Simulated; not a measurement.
# HgSnCu2S4, r2SCAN +U: a self-consistent calculation at fixed positions

Program: an electronic-structure code (development build), plane waves with its own PAW datasets. The cell matches entry 2312276 of the Crystallography Open Database, at 1.042 times its volume per atom.

## Input

Lengths are in Å, energies in eV and positions fractional. Keys for the starting density, mixing and convergence are left out.

```yaml
crystal:
  lattice:
    - [-2.82879728, 2.82879728, 5.50570603]
    - [2.82879728, -2.82879728, 5.50570603]
    - [2.82879728, 2.82879728, -5.50570603]
  atoms:
    - { symbol: Hg, position: [0.0, 0.0, 0.0] }
    - { symbol: Sn, position: [0.5, 0.5, 0.0] }
    - { symbol: Cu, position: [0.25, 0.75, 0.5] }
    - { symbol: Cu, position: [0.75, 0.25, 0.5] }
    - { symbol: S, position: [0.60342, 0.60342, 0.4804] }
    - { symbol: S, position: [0.39658, 0.87698, 0.0] }
    - { symbol: S, position: [0.12302, 0.12302, 0.5196] }
    - { symbol: S, position: [0.87698, 0.39658, 0.0] }
kpoints:
  mp_grid: { grid: [4, 4, 5], shift: [0.5, 0.5, 0.5] }
magnetization:
  spin_polarized: true
scf:
  occupations: { method: cold, width: 0.0414 }
hamiltonian:
  pseudopotentials: { kind: paw }
  xc: r2scan
  hubbard:
    projectors: all-electron-ortho-atomic
    sites: [{ species: Cu, l: d, u_eff: 6.38 }]
basis:
  ecutwfc: 500
```

## Result

- Free energy: -36754.3350 eV per cell, -4594.2919 eV per atom (its zero depends on the PAW datasets)
- Energy extrapolated to zero smearing: -36754.3350 eV per cell
- Valence electrons: 96
- k-points at the start of the run: 26
- Spin: collinear, with every site's spin moment under 0.01 μB

Electrons near each atom are the smooth valence density's integral over a sphere (radii in Å: Hg 1.40, Sn 1.40, Cu 1.40, S 1.32). The spheres may overlap, only waves up to 11 Å⁻¹ are summed, and the values aren't ionic charges.

| Atom | Electrons |
|---|---|
| Hg 1 | 18.55 |
| Sn 2 | 12.25 |
| Cu 3 | 18.60 |
| Cu 4 | 18.60 |
| S 5 | 5.39 |
| S 6 | 5.39 |
| S 7 | 5.39 |
| S 8 | 5.39 |

Long-wave Fourier components of the smooth valence density, as its integral over the cell times exp(-iG·r), in electrons:

| h k l | d, Å | Re | Im |
|---|---|---|---|
| 1 1 -1 | 5.506 | -9.08 | 0.00 |
| 0 1 0 | 5.032 | 4.86 | 0.00 |
| 0 1 -1 | 5.032 | 4.86 | 0.00 |
| 1 0 0 | 5.032 | 4.86 | 0.00 |
| 1 0 -1 | 5.032 | 4.86 | 0.00 |
| 0 0 1 | 4.000 | -7.58 | 0.00 |
| 1 -1 0 | 4.000 | -7.58 | 0.00 |
| 0 2 -1 | 3.236 | 52.0 | 11.7 |
| 1 1 0 | 3.236 | 52.0 | -11.7 |
| 1 1 -2 | 3.236 | 52.0 | -11.7 |
| 2 0 -1 | 3.236 | 52.0 | 11.7 |
| 1 2 -2 | 3.079 | 5.15 | 0.00 |
| 1 2 -1 | 3.079 | 5.15 | 0.00 |
| 2 1 -2 | 3.079 | 5.15 | 0.00 |

This state isn't known to be the ground state.
